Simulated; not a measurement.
# Zn2P2Ca, r2SCAN: a self-consistent calculation at fixed positions

Program: an electronic-structure code (development build), plane waves with its own PAW datasets. The cell is a known structure type with other elements put in, at an estimated volume, with no exact symmetry. It was generated, and needn't be a real material.

## Input

Lengths are in Å, energies in eV and positions fractional. Keys for the starting density, mixing and convergence are left out.

```yaml
crystal:
  lattice:
    - [2.04909989, 3.39682879, -0.00412561]
    - [-2.03226266, 3.38710743, -0.09006973]
    - [0.14549657, -0.09206757, 6.97720007]
  atoms:
    - { symbol: Zn, position: [0.344106, 0.309983, 0.627824] }
    - { symbol: Zn, position: [0.655398, 0.600815, 0.397971] }
    - { symbol: P, position: [0.336488, 0.335994, 0.297423] }
    - { symbol: P, position: [0.612487, 0.727534, 0.739533] }
    - { symbol: Ca, position: [0.860106, 0.168277, 0.018621] }
kpoints:
  mp_grid: { grid: [5, 5, 3], shift: [0.0, 0.0, 0.0] }
magnetization:
  spin_polarized: false
scf:
  occupations: { method: fermi_dirac }
  lower_state_search: "off"
hamiltonian:
  pseudopotentials: { kind: paw }
  xc: r2scan
basis:
  ecutwfc: 500
```

## Result

- Free energy: -9994.3176 eV per cell, -1998.8635 eV per atom (its zero depends on the PAW datasets)
- Energy extrapolated to zero smearing: -9994.3173 eV per cell
- Valence electrons: 44
- k-points at the start of the run: 38
- Spin: not polarised

Electrons near each atom are the smooth valence density's integral over a sphere (radii in Å: Zn 1.40, P 1.39, Ca 1.40). The spheres may overlap, only waves up to 11 Å⁻¹ are summed, and the values aren't ionic charges.

| Atom | Electrons |
|---|---|
| Zn 1 | 11.58 |
| Zn 2 | 11.64 |
| P 3 | 4.91 |
| P 4 | 4.76 |
| Ca 5 | 8.45 |

Long-wave Fourier components of the smooth valence density, as its integral over the cell times exp(-iG·r), in electrons:

| h k l | d, Å | Re | Im |
|---|---|---|---|
| 0 0 1 | 6.971 | -9.47 | 0.53 |
| 1 0 0 | 3.504 | -9.37 | 4.33 |
| 0 1 0 | 3.486 | -9.19 | -8.22 |
| 0 0 2 | 3.485 | 3.79 | -0.76 |
| 1 1 0 | 3.391 | -1.72 | -2.54 |
| 0 1 -1 | 3.182 | 6.54 | -5.50 |
| 1 0 1 | 3.159 | 18.3 | 2.66 |
| 1 0 -1 | 3.103 | 4.20 | 5.57 |
| 1 1 -1 | 3.083 | 16.5 | 4.65 |
| 0 1 1 | 3.058 | 15.3 | -0.91 |
| 1 1 1 | 3.017 | 2.36 | -3.54 |
| 0 1 -2 | 2.529 | 13.0 | 1.17 |
| 1 0 2 | 2.499 | -7.63 | 4.88 |
| 1 1 -2 | 2.464 | -7.06 | -5.81 |

This state isn't known to be the ground state.
